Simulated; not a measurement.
# Rh5Sb, r2SCAN: a self-consistent calculation at fixed positions

Program: an electronic-structure code (development build), plane waves with its own PAW datasets. The cell is a known structure type with other elements put in, at an estimated volume. It was generated, and needn't be a real material.

## Input

Lengths are in Å, energies in eV and positions fractional. Keys for the starting density, mixing and convergence are left out.

```yaml
crystal:
  lattice:
    - [5.09766096, 0.0, 0.0]
    - [-2.54883048, 4.41470651, 0.0]
    - [0.0, 0.0, 4.27494368]
  atoms:
    - { symbol: Rh, position: [0.3333, 0.6667, 0.0] }
    - { symbol: Rh, position: [0.6666, 0.3333, 0.0] }
    - { symbol: Rh, position: [0.5, 0.0, 0.5] }
    - { symbol: Rh, position: [0.5, 0.5, 0.5] }
    - { symbol: Rh, position: [0.0, 0.5, 0.5] }
    - { symbol: Sb, position: [0.0, 0.0, 0.0] }
kpoints:
  mp_grid: { grid: [4, 4, 4], shift: [0.0, 0.0, 0.5] }
magnetization:
  spin_polarized: false
scf:
  occupations: { method: fermi_dirac }
  lower_state_search: "off"
hamiltonian:
  pseudopotentials: { kind: paw }
  xc: r2scan
basis:
  ecutwfc: 500
```

## Result

- Free energy: -38573.6952 eV per cell, -6428.9492 eV per atom (its zero depends on the PAW datasets)
- Energy extrapolated to zero smearing: -38573.5825 eV per cell
- Valence electrons: 100
- k-points at the start of the run: 14
- Spin: not polarised

Electrons near each atom are the smooth valence density's integral over a sphere (radii in Å: Rh 1.40, Sb 1.40). The spheres may overlap, only waves up to 11 Å⁻¹ are summed, and the values aren't ionic charges.

| Atom | Electrons |
|---|---|
| Rh 1 | 16.47 |
| Rh 2 | 16.47 |
| Rh 3 | 16.55 |
| Rh 4 | 16.56 |
| Rh 5 | 16.56 |
| Sb 6 | 12.87 |

Long-wave Fourier components of the smooth valence density, as its integral over the cell times exp(-iG·r), in electrons:

| h k l | d, Å | Re | Im |
|---|---|---|---|
| 0 1 0 | 4.415 | -15.8 | 0.00 |
| 1 0 0 | 4.415 | -15.8 | 0.00 |
| 1 -1 0 | 4.415 | -15.8 | 0.00 |
| 0 0 1 | 4.275 | -2.20 | 0.00 |
| 0 1 1 | 3.071 | 8.91 | 0.00 |
| 0 1 -1 | 3.071 | 8.91 | 0.00 |
| 1 0 1 | 3.071 | 8.91 | 0.00 |
| 1 0 -1 | 3.071 | 8.91 | 0.00 |
| 1 -1 1 | 3.071 | 8.91 | 0.00 |
| 1 -1 -1 | 3.071 | 8.91 | 0.00 |
| 1 1 0 | 2.549 | 16.6 | 0.01 |
| 1 -2 0 | 2.549 | 16.6 | 0.01 |
| 2 -1 0 | 2.549 | 16.6 | 0.01 |
| 0 2 0 | 2.207 | 21.8 | 0.00 |

This state isn't known to be the ground state.
